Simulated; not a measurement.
# PdMn3N, a composed functional: a self-consistent calculation at fixed positions

Program: an electronic-structure code (development build), plane waves with its own PAW datasets. The cell is a known structure type with other elements put in, then strained and with its atoms displaced. It was generated, and needn't be a real material.

## Input

Lengths are in Å, energies in eV and positions fractional. Keys for the starting density, mixing and convergence are left out.

```yaml
crystal:
  lattice:
    - [3.925265, -0.00448, 0.007435]
    - [-0.00448, 3.975847, 0.023587]
    - [0.007435, 0.023587, 3.940081]
  atoms:
    - { symbol: Pd, position: [0.955932, 0.992249, 0.945418] }
    - { symbol: Mn, position: [0.982979, 0.475994, 0.491891] }
    - { symbol: Mn, position: [0.447729, 0.029464, 0.480732] }
    - { symbol: Mn, position: [0.548402, 0.514977, 0.996368] }
    - { symbol: "N", position: [0.459967, 0.481561, 0.511778] }
kpoints:
  mp_grid: { grid: [5, 5, 5], shift: [0.0, 0.0, 0.0] }
magnetization:
  spin_polarized: false
scf:
  occupations: { method: tetrahedron }
  lower_state_search: "off"
hamiltonian:
  pseudopotentials: { kind: paw }
  xc: { exchange: pbe, correlation: pbe }
basis:
  ecutwfc: 420
```

## Result

- Free energy: -19052.6736 eV per cell, -3810.5347 eV per atom (its zero depends on the PAW datasets)
- Valence electrons: 68
- k-points at the start of the run: 63
- Spin: not polarised

Electrons near each atom are the smooth valence density's integral over a sphere (radii in Å: Pd 1.40, Mn 1.40, N 1.02). The spheres may overlap, only waves up to 11 Å⁻¹ are summed, and the values aren't ionic charges.

| Atom | Electrons |
|---|---|
| Pd 1 | 17.35 |
| Mn 2 | 14.96 |
| Mn 3 | 14.95 |
| Mn 4 | 14.84 |
| N 5 | 5.13 |

Long-wave Fourier components of the smooth valence density, as its integral over the cell times exp(-iG·r), in electrons:

| h k l | d, Å | Re | Im |
|---|---|---|---|
| 0 1 0 | 3.976 | -1.99 | -2.70 |
| 0 0 1 | 3.940 | -2.69 | 3.17 |
| 1 0 0 | 3.925 | -1.25 | 3.82 |
| 0 1 1 | 2.815 | 3.17 | 7.73 |
| 1 -1 0 | 2.796 | 4.90 | -3.64 |
| 1 1 0 | 2.790 | 2.96 | -3.14 |
| 1 0 1 | 2.786 | 1.54 | 12.4 |
| 0 1 -1 | 2.782 | 4.07 | 2.61 |
| 1 0 -1 | 2.775 | 4.22 | 4.97 |
| 1 1 1 | 2.289 | 28.6 | 6.38 |
| 1 -1 -1 | 2.287 | 30.7 | -1.06 |
| 1 -1 1 | 2.274 | 28.3 | 8.07 |
| 1 1 -1 | 2.265 | 30.7 | -2.80 |
| 0 2 0 | 1.988 | 30.5 | -0.72 |

This state isn't known to be the ground state.
